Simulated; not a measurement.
# Br2Ce2O2, PBE with spin-orbit coupling: a self-consistent calculation at fixed positions

Program: an electronic-structure code (development build), plane waves with its own PAW datasets. The cell is a known structure type with other elements put in, at an estimated volume. It was generated, and needn't be a real material.

## Input

Lengths are in Å, energies in eV and positions fractional. Keys for the starting density, mixing and convergence are left out.

```yaml
crystal:
  lattice:
    - [4.15193655, 0.0, 0.0]
    - [0.0, 4.15193655, 0.0]
    - [0.0, 0.0, 6.96337866]
  atoms:
    - { symbol: Br, position: [0.25, 0.25, 0.6299] }
    - { symbol: Br, position: [0.75, 0.75, 0.3701] }
    - { symbol: Ce, position: [0.25, 0.25, 0.17482], spin: 1, spin_axis: [-0.63903, -0.74073, -0.20725] }
    - { symbol: Ce, position: [0.75, 0.75, 0.82518], spin: 1, spin_axis: [-0.63903, -0.74073, -0.20725] }
    - { symbol: O, position: [0.25, 0.75, 0.0] }
    - { symbol: O, position: [0.75, 0.25, 0.0] }
kpoints:
  mp_grid: { grid: [4, 4, 3], shift: [0.5, 0.5, 0.0] }
magnetization:
  noncollinear: true
  spin_orbit: true
scf:
  occupations: { method: cold, width: 0.0466 }
hamiltonian:
  pseudopotentials: { kind: paw_fr }
  xc: pbe
basis:
  ecutwfc: 420
```

## Result

- Free energy: -19876.7045 eV per cell, -3312.7841 eV per atom (its zero depends on the PAW datasets)
- Energy extrapolated to zero smearing: -19876.7045 eV per cell
- Valence electrons: 50
- k-points at the start of the run: 24
- Spin: spinor wavefunctions
- Total spin moment of the cell: about (-0.8, 0.0, -0.8) μB

Electrons near each atom are the smooth valence density's integral over a sphere (radii in Å: Br 1.40, Ce 1.40, O 0.95). The spheres may overlap, only waves up to 11 Å⁻¹ are summed, and the values aren't ionic charges. The spin moments are the program's own, under a smooth weight round each atom that overlaps its neighbours', so an atom can show some of a neighbour's spin and they needn't add up to the total.

| Atom | Electrons | Spin moment (x, y, z), μB |
|---|---|---|
| Br 1 | 6.16 | 0.00, 0.00, 0.00 |
| Br 2 | 6.16 | 0.00, 0.00, 0.00 |
| Ce 3 | 9.34 | -0.34, 0.00, -0.37 |
| Ce 4 | 9.34 | -0.34, 0.00, -0.37 |
| O 5 | 5.68 | 0.00, 0.00, 0.00 |
| O 6 | 5.68 | 0.00, 0.00, 0.00 |

Long-wave Fourier components of the smooth valence density, as its integral over the cell times exp(-iG·r), in electrons:

| h k l | d, Å | Re | Im |
|---|---|---|---|
| 0 0 1 | 6.963 | 12.3 | 0.00 |
| 0 1 1 | 3.566 | -5.03 | 0.00 |
| 0 1 -1 | 3.566 | 5.03 | 0.00 |
| 1 0 1 | 3.566 | -5.06 | 0.00 |
| 1 0 -1 | 3.566 | 5.05 | 0.00 |
| 0 0 2 | 3.482 | 2.74 | 0.00 |
| 1 1 0 | 2.936 | -5.52 | 0.00 |
| 1 -1 0 | 2.936 | 5.52 | 0.00 |
| 1 1 1 | 2.705 | 8.17 | 0.00 |
| 1 1 -1 | 2.705 | 8.18 | 0.00 |
| 1 -1 1 | 2.705 | -8.17 | 0.00 |
| 1 -1 -1 | 2.705 | -8.18 | 0.00 |
| 0 1 2 | 2.668 | -10.6 | 0.00 |
| 0 1 -2 | 2.668 | 10.6 | 0.00 |

This state isn't known to be the ground state. An open f shell has many self-consistent states, and a run often ends in a higher one.
